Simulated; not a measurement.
# BiO8Se2PdPt, PBE: a self-consistent calculation at fixed positions

Program: an electronic-structure code (development build), plane waves with its own PAW datasets. The cell is a crystal's, with a point defect. It was generated, and needn't be a real material.

## Input

Lengths are in Å, energies in eV and positions fractional. Keys for the starting density, mixing and convergence are left out.

```yaml
crystal:
  lattice:
    - [-0.115975, 5.658437, -0.052277]
    - [5.783988, -0.115975, 0.086043]
    - [2.733672, 2.832191, -6.426219]
  atoms:
    - { symbol: Bi, position: [0.507498, 0.492413, 0.996894] }
    - { symbol: O, position: [0.199354, 0.298542, 0.862395] }
    - { symbol: O, position: [0.721596, 0.11921, 0.111247] }
    - { symbol: O, position: [0.943469, 0.804388, 0.849079] }
    - { symbol: O, position: [0.2064, 0.772173, 0.14685] }
    - { symbol: Se, position: [0.029285, 0.990022, 0.984351] }
    - { symbol: O, position: [0.815984, 0.410456, 0.636137] }
    - { symbol: O, position: [0.599559, 0.451481, 0.327804] }
    - { symbol: O, position: [0.526911, 0.933456, 0.67527] }
    - { symbol: O, position: [0.063228, 0.221912, 0.345216] }
    - { symbol: Pd, position: [0.254185, 0.744777, 0.497708] }
    - { symbol: Se, position: [0.750977, 0.270359, 0.470804] }
    - { symbol: Pt, position: [0.949618, 0.471243, 0.107168] }
kpoints:
  mp_grid: { grid: [4, 4, 3], shift: [0.0, 0.0, 0.5] }
magnetization:
  spin_polarized: false
scf:
  occupations: { method: fermi_dirac }
  lower_state_search: "off"
hamiltonian:
  pseudopotentials: { kind: paw }
  xc: pbe
basis:
  ecutwfc: 420
```

## Result

- Free energy: -47348.9193 eV per cell, -3642.2246 eV per atom (its zero depends on the PAW datasets)
- Energy extrapolated to zero smearing: -47348.7407 eV per cell
- Valence electrons: 131
- k-points at the start of the run: 26
- Spin: not polarised

Electrons near each atom are the smooth valence density's integral over a sphere (radii in Å: Bi 1.40, O 0.95, Se 1.40, Pd 1.40, Pt 1.40). The spheres may overlap, only waves up to 11 Å⁻¹ are summed, and the values aren't ionic charges.

| Atom | Electrons |
|---|---|
| Bi 1 | 12.42 |
| O 2 | 5.63 |
| O 3 | 5.50 |
| O 4 | 5.54 |
| O 5 | 5.45 |
| Se 6 | 15.79 |
| O 7 | 5.51 |
| O 8 | 5.71 |
| O 9 | 5.41 |
| O 10 | 5.62 |
| Pd 11 | 16.65 |
| Se 12 | 16.49 |
| Pt 13 | 17.13 |

Long-wave Fourier components of the smooth valence density, as its integral over the cell times exp(-iG·r), in electrons:

| h k l | d, Å | Re | Im |
|---|---|---|---|
| 0 0 1 | 6.440 | 11.4 | -10.6 |
| 0 1 0 | 5.332 | -13.9 | -6.49 |
| 0 1 1 | 5.214 | -8.96 | 13.1 |
| 1 0 1 | 5.212 | 21.0 | -7.89 |
| 1 0 0 | 5.144 | 20.3 | 4.74 |
| 1 -1 0 | 4.125 | -21.7 | -6.18 |
| 1 1 1 | 3.963 | -16.2 | -1.51 |
| 1 -1 1 | 3.529 | 34.9 | 7.78 |
| 0 1 -1 | 3.497 | 7.21 | -9.30 |
| 1 0 2 | 3.449 | 13.2 | -3.94 |
| 1 -1 -1 | 3.421 | 34.7 | -14.5 |
| 0 1 2 | 3.398 | 5.96 | 7.59 |
| 1 0 -1 | 3.390 | 12.6 | 3.08 |
| 1 1 0 | 3.387 | 35.2 | -11.0 |

This state isn't known to be the ground state.
